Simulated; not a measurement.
# Ba2Si2, PBE: a self-consistent calculation at fixed positions

Program: an electronic-structure code (development build), plane waves with its own PAW datasets. The cell matches entry 2311051 of the Crystallography Open Database, at 1.038 times its volume per atom.

## Input

Lengths are in Å, energies in eV and positions fractional. Keys for the starting density, mixing and convergence are left out.

```yaml
crystal:
  lattice:
    - [2.54550864, 6.03925468, 0.0]
    - [2.54550864, -6.03925468, 0.0]
    - [0.0, 0.0, -4.18277493]
  atoms:
    - { symbol: Ba, position: [0.14, 0.86, 0.75] }
    - { symbol: Ba, position: [0.86, 0.14, 0.25] }
    - { symbol: Si, position: [0.438, 0.562, 0.75] }
    - { symbol: Si, position: [0.562, 0.438, 0.25] }
kpoints:
  mp_grid: { grid: [4, 4, 4], shift: [0.5, 0.5, 0.5] }
magnetization:
  spin_polarized: false
scf:
  occupations: { method: fermi_dirac }
  lower_state_search: "off"
hamiltonian:
  pseudopotentials: { kind: paw }
  xc: pbe
basis:
  ecutwfc: 420
```

## Result

- Free energy: -13172.5248 eV per cell, -3293.1312 eV per atom (its zero depends on the PAW datasets)
- Energy extrapolated to zero smearing: -13172.5001 eV per cell
- Valence electrons: 28
- k-points at the start of the run: 12
- Spin: not polarised

Electrons near each atom are the smooth valence density's integral over a sphere (radii in Å: Ba 1.40, Si 1.40). The spheres may overlap, only waves up to 11 Å⁻¹ are summed, and the values aren't ionic charges.

| Atom | Electrons |
|---|---|
| Ba 1 | 7.39 |
| Ba 2 | 7.39 |
| Si 3 | 3.15 |
| Si 4 | 3.15 |

Long-wave Fourier components of the smooth valence density, as its integral over the cell times exp(-iG·r), in electrons:

| h k l | d, Å | Re | Im |
|---|---|---|---|
| 1 -1 0 | 6.039 | 1.65 | 0.00 |
| 0 1 0 | 4.691 | 3.28 | 0.00 |
| 1 0 0 | 4.691 | 3.28 | 0.00 |
| 1 -1 1 | 3.439 | 6.03 | 0.00 |
| 1 -1 -1 | 3.439 | -6.03 | 0.00 |
| 1 -2 0 | 3.158 | -7.43 | 0.00 |
| 2 -1 0 | 3.158 | -7.43 | 0.00 |
| 0 1 1 | 3.122 | -6.67 | 0.00 |
| 0 1 -1 | 3.122 | 6.67 | 0.00 |
| 1 0 1 | 3.122 | 6.67 | 0.00 |
| 1 0 -1 | 3.122 | -6.67 | 0.00 |
| 2 -2 0 | 3.020 | -6.68 | 0.00 |
| 1 1 0 | 2.546 | 5.57 | 0.00 |
| 1 -2 1 | 2.520 | 3.05 | 0.00 |

This state isn't known to be the ground state.
